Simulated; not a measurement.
# CdTi3N, revPBE: a self-consistent calculation at fixed positions

Program: an electronic-structure code (development build), plane waves with its own PAW datasets. The cell is a known structure type with other elements put in, at an estimated volume. It was generated, and needn't be a real material.

## Input

Lengths are in Å, energies in eV and positions fractional. Keys for the starting density, mixing and convergence are left out.

```yaml
crystal:
  lattice:
    - [4.0482957, 0.0, 0.0]
    - [0.0, 4.0482957, 0.0]
    - [0.0, 0.0, 4.0482957]
  atoms:
    - { symbol: Cd, position: [0.0, 0.0, 0.0] }
    - { symbol: Ti, position: [0.0, 0.5, 0.5] }
    - { symbol: Ti, position: [0.5, 0.0, 0.5] }
    - { symbol: Ti, position: [0.5, 0.5, 0.0] }
    - { symbol: "N", position: [0.5, 0.5, 0.5] }
kpoints:
  mp_grid: { grid: [5, 5, 5], shift: [0.0, 0.0, 0.0] }
magnetization:
  spin_polarized: false
scf:
  occupations: { method: gaussian, width: 0.0113 }
  lower_state_search: "off"
hamiltonian:
  pseudopotentials: { kind: paw }
  xc: revpbe
basis:
  ecutwfc: 420
```

## Result

- Free energy: -16157.1293 eV per cell, -3231.4259 eV per atom (its zero depends on the PAW datasets)
- Energy extrapolated to zero smearing: -16157.1287 eV per cell
- Valence electrons: 61
- k-points at the start of the run: 10
- Spin: not polarised

Electrons near each atom are the smooth valence density's integral over a sphere (radii in Å: Cd 1.40, Ti 1.40, N 1.02). The spheres may overlap, only waves up to 11 Å⁻¹ are summed, and the values aren't ionic charges.

| Atom | Electrons |
|---|---|
| Cd 1 | 19.21 |
| Ti 2 | 11.42 |
| Ti 3 | 11.42 |
| Ti 4 | 11.42 |
| N 5 | 5.21 |

Long-wave Fourier components of the smooth valence density, as its integral over the cell times exp(-iG·r), in electrons:

| h k l | d, Å | Re | Im |
|---|---|---|---|
| 0 0 1 | 4.048 | 2.93 | 0.00 |
| 0 1 0 | 4.048 | 2.93 | 0.00 |
| 1 0 0 | 4.048 | 2.93 | 0.00 |
| 0 1 1 | 2.863 | 9.25 | 0.00 |
| 0 1 -1 | 2.863 | 9.25 | 0.00 |
| 1 0 1 | 2.863 | 9.25 | 0.00 |
| 1 0 -1 | 2.863 | 9.25 | 0.00 |
| 1 1 0 | 2.863 | 9.25 | 0.00 |
| 1 -1 0 | 2.863 | 9.25 | 0.00 |
| 1 1 1 | 2.337 | 25.6 | 0.00 |
| 1 1 -1 | 2.337 | 25.6 | 0.00 |
| 1 -1 1 | 2.337 | 25.6 | 0.00 |
| 1 -1 -1 | 2.337 | 25.6 | 0.00 |
| 0 0 2 | 2.024 | 26.2 | 0.00 |

This state isn't known to be the ground state.
